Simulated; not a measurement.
# Co2O4, PBE +U: a self-consistent calculation at fixed positions

Program: an electronic-structure code (development build), plane waves with its own PAW datasets. The cell is a known structure type with other elements put in, at an estimated volume. It was generated, and needn't be a real material.

## Input

Lengths are in Å, energies in eV and positions fractional. Keys for the starting density, mixing and convergence are left out.

```yaml
crystal:
  lattice:
    - [4.51787116, 0.0, 0.0]
    - [0.0, 4.51787116, 0.0]
    - [0.0, 0.0, 2.96983018]
  atoms:
    - { symbol: Co, position: [0.0, 0.0, 0.0], spin: 5.0 }
    - { symbol: Co, position: [0.5, 0.5, 0.5], spin: 5.0 }
    - { symbol: O, position: [0.304, 0.304, 0.0] }
    - { symbol: O, position: [0.696, 0.696, 0.0] }
    - { symbol: O, position: [0.804, 0.196, 0.5] }
    - { symbol: O, position: [0.196, 0.804, 0.5] }
kpoints:
  mp_grid: { grid: [4, 4, 6], shift: [0.5, 0.5, 0.0] }
magnetization:
  spin_polarized: true
scf:
  occupations: { method: fermi_dirac }
hamiltonian:
  pseudopotentials: { kind: paw }
  xc: pbe
  hubbard:
    projectors: all-electron-ortho-atomic
    sites: [{ species: Co, l: d, u_eff: 4.24 }]
basis:
  ecutwfc: 420
```

## Result

- Free energy: -12511.4179 eV per cell, -2085.2363 eV per atom (its zero depends on the PAW datasets)
- Energy extrapolated to zero smearing: -12511.3479 eV per cell
- Valence electrons: 58
- k-points at the start of the run: 12
- Spin: collinear
- Total spin moment of the cell: about 2.0 μB

Electrons near each atom are the smooth valence density's integral over a sphere (radii in Å: Co 1.39, O 0.95). The spheres may overlap, only waves up to 11 Å⁻¹ are summed, and the values aren't ionic charges. The spin moments are the program's own, from other spheres that don't overlap.

| Atom | Electrons | Spin moment, μB |
|---|---|---|
| Co 1 | 17.32 | 1.66 |
| Co 2 | 17.32 | 1.66 |
| O 3 | 5.56 | -0.35 |
| O 4 | 5.56 | -0.35 |
| O 5 | 5.56 | -0.35 |
| O 6 | 5.56 | -0.35 |

Long-wave Fourier components of the smooth valence density, as the integral over the cell of the density times exp(-iG·r), in electrons:

| h k l | d, Å | Re | Im |
|---|---|---|---|
| 1 1 0 | 3.195 | 27.4 | 0.00 |
| 1 -1 0 | 3.195 | 27.4 | 0.00 |
| 0 1 1 | 2.482 | 17.1 | 0.00 |
| 0 1 -1 | 2.482 | 17.1 | 0.00 |
| 1 0 1 | 2.482 | 17.1 | 0.00 |
| 1 0 -1 | 2.482 | 17.1 | 0.00 |
| 0 2 0 | 2.259 | 10.3 | 0.00 |
| 2 0 0 | 2.259 | 10.3 | 0.00 |
| 1 1 1 | 2.175 | -11.7 | 0.00 |
| 1 1 -1 | 2.175 | -11.7 | 0.00 |
| 1 -1 1 | 2.175 | 11.7 | 0.00 |
| 1 -1 -1 | 2.175 | 11.7 | 0.00 |
| 1 2 0 | 2.021 | 7.16 | 0.00 |
| 1 -2 0 | 2.021 | -7.16 | 0.00 |

This state isn't known to be the ground state.
